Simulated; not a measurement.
# Tm2Si4Ru4, PBE: a self-consistent calculation at fixed positions

Program: an electronic-structure code (development build), plane waves with its own PAW datasets. The cell matches entry 1538177 of the Crystallography Open Database, at 0.990 times its volume per atom.

## Input

Lengths are in Å, energies in eV and positions fractional. Keys for the starting density, mixing and convergence are left out.

```yaml
crystal:
  lattice:
    - [0.0, 0.0, 9.43814477]
    - [-4.12911358, 4.12911358, 0.0]
    - [2.06455679, 2.06455679, -4.71907239]
  atoms:
    - { symbol: Tm, position: [0.0, 0.0, 0.0], spin: 2.0 }
    - { symbol: Tm, position: [0.5, 0.5, 0.0], spin: 2.0 }
    - { symbol: Si, position: [0.375, 0.0, 0.0], spin: 0.0 }
    - { symbol: Si, position: [0.875, 0.5, 0.0], spin: 0.0 }
    - { symbol: Si, position: [0.125, 0.5, 0.0], spin: 0.0 }
    - { symbol: Si, position: [0.625, 0.0, 0.0], spin: 0.0 }
    - { symbol: Ru, position: [0.0, 0.75, 0.5], spin: 2.0 }
    - { symbol: Ru, position: [0.5, 0.25, 0.5], spin: 2.0 }
    - { symbol: Ru, position: [0.0, 0.25, 0.5], spin: 2.0 }
    - { symbol: Ru, position: [0.5, 0.75, 0.5], spin: 2.0 }
kpoints:
  mp_grid: { grid: [4, 3, 6], shift: [0.5, 0.5, 0.5] }
magnetization:
  spin_polarized: true
scf:
  occupations: { method: fermi_dirac }
hamiltonian:
  pseudopotentials: { kind: paw }
  xc: pbe
basis:
  ecutwfc: 420
```

## Result

- Free energy: -51889.1731 eV per cell, -5188.9173 eV per atom (its zero depends on the PAW datasets)
- Energy extrapolated to zero smearing: -51888.8835 eV per cell
- Valence electrons: 126
- k-points at the start of the run: 36 (the crystal's symmetry wasn't imposed)
- Spin: collinear
- Total spin moment of the cell: about 3.0 μB

Electrons near each atom are the smooth valence density's integral over a sphere (radii in Å: Tm 1.40, Si 1.40, Ru 1.40). The spheres may overlap, only waves up to 11 Å⁻¹ are summed, and the values aren't ionic charges. The spin moments are the program's own, from other spheres that don't overlap.

| Atom | Electrons | Spin moment, μB |
|---|---|---|
| Tm 1 | 20.84 | 1.47 |
| Tm 2 | 20.84 | 1.47 |
| Si 3 | 4.12 | 0.00 |
| Si 4 | 4.12 | 0.00 |
| Si 5 | 4.12 | 0.00 |
| Si 6 | 4.12 | 0.00 |
| Ru 7 | 15.53 | 0.01 |
| Ru 8 | 15.53 | 0.02 |
| Ru 9 | 15.53 | 0.01 |
| Ru 10 | 15.53 | 0.02 |

Long-wave Fourier components of the smooth valence density, as its integral over the cell times exp(-iG·r), in electrons:

| h k l | d, Å | Re | Im |
|---|---|---|---|
| 2 0 -1 | 4.719 | -13.5 | 0.00 |
| 1 1 -1 | 3.783 | 30.2 | 0.00 |
| 1 -1 -1 | 3.783 | 30.2 | 0.00 |
| 1 1 0 | 3.783 | 30.2 | 0.00 |
| 1 -1 0 | 3.783 | 30.2 | 0.00 |
| 0 0 1 | 2.920 | -2.74 | 0.00 |
| 0 2 0 | 2.920 | -2.77 | 0.00 |
| 3 1 -2 | 2.502 | 29.6 | 0.00 |
| 3 -1 -2 | 2.502 | 29.6 | 0.00 |
| 3 1 -1 | 2.502 | 29.6 | 0.00 |
| 3 -1 -1 | 2.502 | 29.6 | 0.00 |
| 2 0 -2 | 2.483 | 59.3 | 0.00 |
| 2 2 -1 | 2.483 | 59.3 | 0.00 |
| 2 -2 -1 | 2.483 | 59.3 | 0.00 |

This state isn't known to be the ground state. An open f shell has many self-consistent states, and a run often ends in a higher one.
